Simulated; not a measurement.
# Co2Se8Sn2Cu4, PBE: a self-consistent calculation at fixed positions

Program: an electronic-structure code (development build), plane waves with its own PAW datasets. The cell is disordered. It was generated, and needn't be a real material.

## Input

Lengths are in Å, energies in eV and positions fractional. Keys for the starting density, mixing and convergence are left out.

```yaml
crystal:
  lattice:
    - [6.818879, 0.346648, 0.084339]
    - [-0.329906, 7.311029, -0.283684]
    - [-0.038802, 0.345591, 8.001306]
  atoms:
    - { symbol: Co, position: [0.622963, 0.347011, 0.364754] }
    - { symbol: Co, position: [0.558655, 0.429636, 0.008245] }
    - { symbol: Se, position: [0.597799, 0.856965, 0.238472] }
    - { symbol: Se, position: [0.641529, 0.176179, 0.736776] }
    - { symbol: Se, position: [0.806148, 0.746319, 0.896071] }
    - { symbol: Se, position: [0.349484, 0.0632, 0.461561] }
    - { symbol: Se, position: [0.566441, 0.818274, 0.620495] }
    - { symbol: Se, position: [0.869423, 0.550199, 0.590697] }
    - { symbol: Se, position: [0.849808, 0.096826, 0.037823] }
    - { symbol: Se, position: [0.416367, 0.49067, 0.670867] }
    - { symbol: Sn, position: [0.085879, 0.787826, 0.241443] }
    - { symbol: Sn, position: [0.954127, 0.950617, 0.573031] }
    - { symbol: Cu, position: [0.300353, 0.125062, 0.117976] }
    - { symbol: Cu, position: [0.041615, 0.451486, 0.028299] }
    - { symbol: Cu, position: [0.183704, 0.409494, 0.377536] }
    - { symbol: Cu, position: [0.191597, 0.191671, 0.77605] }
kpoints:
  mp_grid: { grid: [3, 3, 3], shift: [0.5, 0.5, 0.5] }
magnetization:
  spin_polarized: false
scf:
  occupations: { method: fermi_dirac }
  lower_state_search: "off"
hamiltonian:
  pseudopotentials: { kind: paw }
  xc: pbe
basis:
  ecutwfc: 420
```

## Result

- Free energy: -92542.0151 eV per cell, -5783.8759 eV per atom (its zero depends on the PAW datasets)
- Energy extrapolated to zero smearing: -92541.6639 eV per cell
- Valence electrons: 266
- k-points at the start of the run: 14
- Spin: not polarised

Electrons near each atom are the smooth valence density's integral over a sphere (radii in Å: Co 1.39, Se 1.40, Sn 1.40, Cu 1.40). The spheres may overlap, only waves up to 11 Å⁻¹ are summed, and the values aren't ionic charges.

| Atom | Electrons |
|---|---|
| Co 1 | 15.82 |
| Co 2 | 15.83 |
| Se 3 | 14.67 |
| Se 4 | 14.74 |
| Se 5 | 14.75 |
| Se 6 | 14.82 |
| Se 7 | 14.85 |
| Se 8 | 14.73 |
| Se 9 | 14.68 |
| Se 10 | 14.76 |
| Sn 11 | 12.00 |
| Sn 12 | 12.05 |
| Cu 13 | 18.03 |
| Cu 14 | 17.99 |
| Cu 15 | 18.00 |
| Cu 16 | 18.04 |

Long-wave Fourier components of the smooth valence density, as its integral over the cell times exp(-iG·r), in electrons:

| h k l | d, Å | Re | Im |
|---|---|---|---|
| 0 0 1 | 8.008 | -2.89 | 3.28 |
| 0 1 0 | 7.324 | -3.48 | -32.6 |
| 1 0 0 | 6.828 | -10.7 | 2.18 |
| 0 1 1 | 5.417 | 0.22 | -16.5 |
| 0 1 -1 | 5.392 | -2.68 | -9.47 |
| 1 0 1 | 5.221 | -1.17 | 7.40 |
| 1 0 -1 | 5.171 | 38.2 | 12.5 |
| 1 1 0 | 5.007 | -42.5 | 9.93 |
| 1 -1 0 | 4.981 | 30.7 | -12.3 |
| 1 1 1 | 4.265 | 4.95 | 3.06 |
| 1 -1 1 | 4.237 | 0.60 | 28.6 |
| 1 1 -1 | 4.226 | -1.77 | -1.50 |
| 1 -1 -1 | 4.222 | 14.5 | -19.0 |
| 0 0 2 | 4.004 | 9.97 | -23.0 |

This state isn't known to be the ground state.
